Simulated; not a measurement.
# Ge3Dy, a composed functional: a self-consistent calculation at fixed positions

Program: an electronic-structure code (development build), plane waves with its own PAW datasets. The cell is a known structure type with other elements put in, at an estimated volume. It was generated, and needn't be a real material.

## Input

Lengths are in Å, energies in eV and positions fractional. Keys for the starting density, mixing and convergence are left out.

```yaml
crystal:
  lattice:
    - [4.294953, 0.0, 0.0]
    - [0.0, 4.294953, 0.0]
    - [0.0, 0.0, 4.294953]
  atoms:
    - { symbol: Ge, position: [0.0, 0.5, 0.5] }
    - { symbol: Ge, position: [0.5, 0.0, 0.5] }
    - { symbol: Ge, position: [0.5, 0.5, 0.0] }
    - { symbol: Dy, position: [0.0, 0.0, 0.0] }
kpoints:
  mp_grid: { grid: [4, 4, 4], shift: [0.5, 0.5, 0.5] }
magnetization:
  spin_polarized: false
scf:
  occupations: { method: fermi_dirac }
  lower_state_search: standard
hamiltonian:
  pseudopotentials: { kind: paw }
  xc: { exchange: r2scan, correlation: pbe }
basis:
  ecutwfc: 500
```

## Result

- Free energy: -23520.3401 eV per cell, -5880.0850 eV per atom (its zero depends on the PAW datasets)
- Energy extrapolated to zero smearing: -23520.2128 eV per cell
- Valence electrons: 62
- k-points at the start of the run: 32 (the crystal's symmetry wasn't imposed)
- Spin: not polarised

Electrons near each atom are the smooth valence density's integral over a sphere (radii in Å: Ge 1.40, Dy 1.40). The spheres may overlap, only waves up to 11 Å⁻¹ are summed, and the values aren't ionic charges.

| Atom | Electrons |
|---|---|
| Ge 1 | 12.87 |
| Ge 2 | 12.87 |
| Ge 3 | 12.87 |
| Dy 4 | 17.96 |

Long-wave Fourier components of the smooth valence density, as the integral over the cell of the density times exp(-iG·r), in electrons:

| h k l | d, Å | Re | Im |
|---|---|---|---|
| 0 0 1 | 4.295 | 4.10 | 0.00 |
| 0 1 0 | 4.295 | 4.10 | 0.00 |
| 1 0 0 | 4.295 | 4.10 | 0.00 |
| 0 1 1 | 3.037 | 2.91 | 0.00 |
| 0 1 -1 | 3.037 | 2.91 | 0.00 |
| 1 0 1 | 3.037 | 2.91 | 0.00 |
| 1 0 -1 | 3.037 | 2.91 | 0.00 |
| 1 1 0 | 3.037 | 2.91 | 0.00 |
| 1 -1 0 | 3.037 | 2.91 | 0.00 |
| 1 1 1 | 2.480 | 36.4 | 0.00 |
| 1 1 -1 | 2.480 | 36.4 | 0.00 |
| 1 -1 1 | 2.480 | 36.4 | 0.00 |
| 1 -1 -1 | 2.480 | 36.4 | 0.00 |
| 0 0 2 | 2.147 | 32.4 | 0.00 |

This state isn't known to be the ground state. Spin polarisation was switched off, and a magnetic state may lie much lower.
